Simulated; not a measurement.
# YKS2, PBE: a self-consistent calculation at fixed positions

Program: an electronic-structure code (development build), plane waves with its own PAW datasets. The cell is a known structure type with other elements put in, then strained and with its atoms displaced. It was generated, and needn't be a real material.

## Input

Lengths are in Å, energies in eV and positions fractional. Keys for the starting density, mixing and convergence are left out.

```yaml
crystal:
  lattice:
    - [4.104907, 0.001187, -0.004545]
    - [-2.051425, 3.542683, 0.00533]
    - [-2.060662, 1.187141, 7.704772]
  atoms:
    - { symbol: "Y", position: [0.50677, 0.485072, 0.509178] }
    - { symbol: K, position: [0.000823, 0.998237, 0.991507] }
    - { symbol: S, position: [0.237437, 0.754068, 0.693478] }
    - { symbol: S, position: [0.750997, 0.222313, 0.306626] }
kpoints:
  mp_grid: { grid: [5, 5, 3], shift: [0.5, 0.5, 0.0] }
magnetization:
  spin_polarized: false
scf:
  occupations: { method: fermi_dirac }
  lower_state_search: "off"
hamiltonian:
  pseudopotentials: { kind: paw }
  xc: pbe
basis:
  ecutwfc: 420
```

## Result

- Free energy: -7198.1272 eV per cell, -1799.5318 eV per atom (its zero depends on the PAW datasets)
- Energy extrapolated to zero smearing: -7198.1272 eV per cell
- Valence electrons: 32
- k-points at the start of the run: 38
- Spin: not polarised

Electrons near each atom are the smooth valence density's integral over a sphere (radii in Å: Y 1.40, K 1.40, S 1.32). The spheres may overlap, only waves up to 11 Å⁻¹ are summed, and the values aren't ionic charges.

| Atom | Electrons |
|---|---|
| Y 1 | 8.77 |
| K 2 | 7.82 |
| S 3 | 5.39 |
| S 4 | 5.33 |

Long-wave Fourier components of the smooth valence density, as the integral over the cell of the density times exp(-iG·r), in electrons:

| h k l | d, Å | Re | Im |
|---|---|---|---|
| 0 0 1 | 7.702 | -5.30 | 0.93 |
| 0 0 2 | 3.851 | 6.80 | -0.10 |
| 1 -1 -1 | 3.511 | 1.13 | 0.04 |
| 1 0 0 | 3.511 | -0.04 | 0.23 |
| 0 1 0 | 3.501 | 0.37 | -0.44 |
| 1 0 -1 | 3.397 | 5.29 | -0.48 |
| 1 -1 0 | 3.392 | 4.99 | -0.65 |
| 0 1 1 | 3.389 | 5.19 | 0.11 |
| 1 -1 -2 | 3.029 | 14.9 | -0.91 |
| 1 0 1 | 3.025 | 15.4 | -0.10 |
| 0 1 -1 | 3.018 | 15.1 | 0.94 |
| 1 0 -2 | 2.818 | 2.84 | -0.76 |
| 0 1 2 | 2.814 | 2.59 | 0.85 |
| 1 -1 1 | 2.812 | 2.26 | 1.02 |

This state isn't known to be the ground state.
